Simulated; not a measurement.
# IrY, a composed functional: a self-consistent calculation at fixed positions

Program: an electronic-structure code (development build), plane waves with its own PAW datasets. The cell is a known structure type with other elements put in, at an estimated volume. It was generated, and needn't be a real material.

## Input

Lengths are in Å, energies in eV and positions fractional. Keys for the starting density, mixing and convergence are left out.

```yaml
crystal:
  lattice:
    - [4.13095234, 0.0, 0.0]
    - [0.0, 4.13095234, 0.0]
    - [0.0, 0.0, 4.13095234]
  atoms:
    - { symbol: Ir, position: [0.0, 0.0, 0.0] }
    - { symbol: "Y", position: [0.5, 0.5, 0.5] }
kpoints:
  mp_grid: { grid: [4, 4, 4], shift: [0.5, 0.5, 0.5] }
magnetization:
  spin_polarized: false
scf:
  occupations: { method: fermi_dirac, width: 0.1468 }
  lower_state_search: "off"
hamiltonian:
  pseudopotentials: { kind: paw }
  xc: { exchange: pbe, correlation: lda }
basis:
  ecutwfc: 420
```

## Result

- Free energy: -15917.2719 eV per cell, -7958.6360 eV per atom (its zero depends on the PAW datasets)
- Energy extrapolated to zero smearing: -15917.2348 eV per cell
- Valence electrons: 28
- k-points at the start of the run: 4
- Spin: not polarised

Electrons near each atom are the smooth valence density's integral over a sphere (radii in Å: Ir 1.40, Y 1.40). The spheres may overlap, only waves up to 11 Å⁻¹ are summed, and the values aren't ionic charges.

| Atom | Electrons |
|---|---|
| Ir 1 | 15.52 |
| Y 2 | 8.56 |

Long-wave Fourier components of the smooth valence density, as its integral over the cell times exp(-iG·r), in electrons:

| h k l | d, Å | Re | Im |
|---|---|---|---|
| 0 0 1 | 4.131 | 5.88 | 0.00 |
| 0 1 0 | 4.131 | 5.88 | 0.00 |
| 1 0 0 | 4.131 | 5.88 | 0.00 |
| 0 1 1 | 2.921 | 14.7 | 0.00 |
| 0 1 -1 | 2.921 | 14.7 | 0.00 |
| 1 0 1 | 2.921 | 14.7 | 0.00 |
| 1 0 -1 | 2.921 | 14.7 | 0.00 |
| 1 1 0 | 2.921 | 14.7 | 0.00 |
| 1 -1 0 | 2.921 | 14.7 | 0.00 |
| 1 1 1 | 2.385 | 3.58 | 0.00 |
| 1 1 -1 | 2.385 | 3.58 | 0.00 |
| 1 -1 1 | 2.385 | 3.58 | 0.00 |
| 1 -1 -1 | 2.385 | 3.58 | 0.00 |
| 0 0 2 | 2.066 | 9.08 | 0.00 |

This state isn't known to be the ground state.
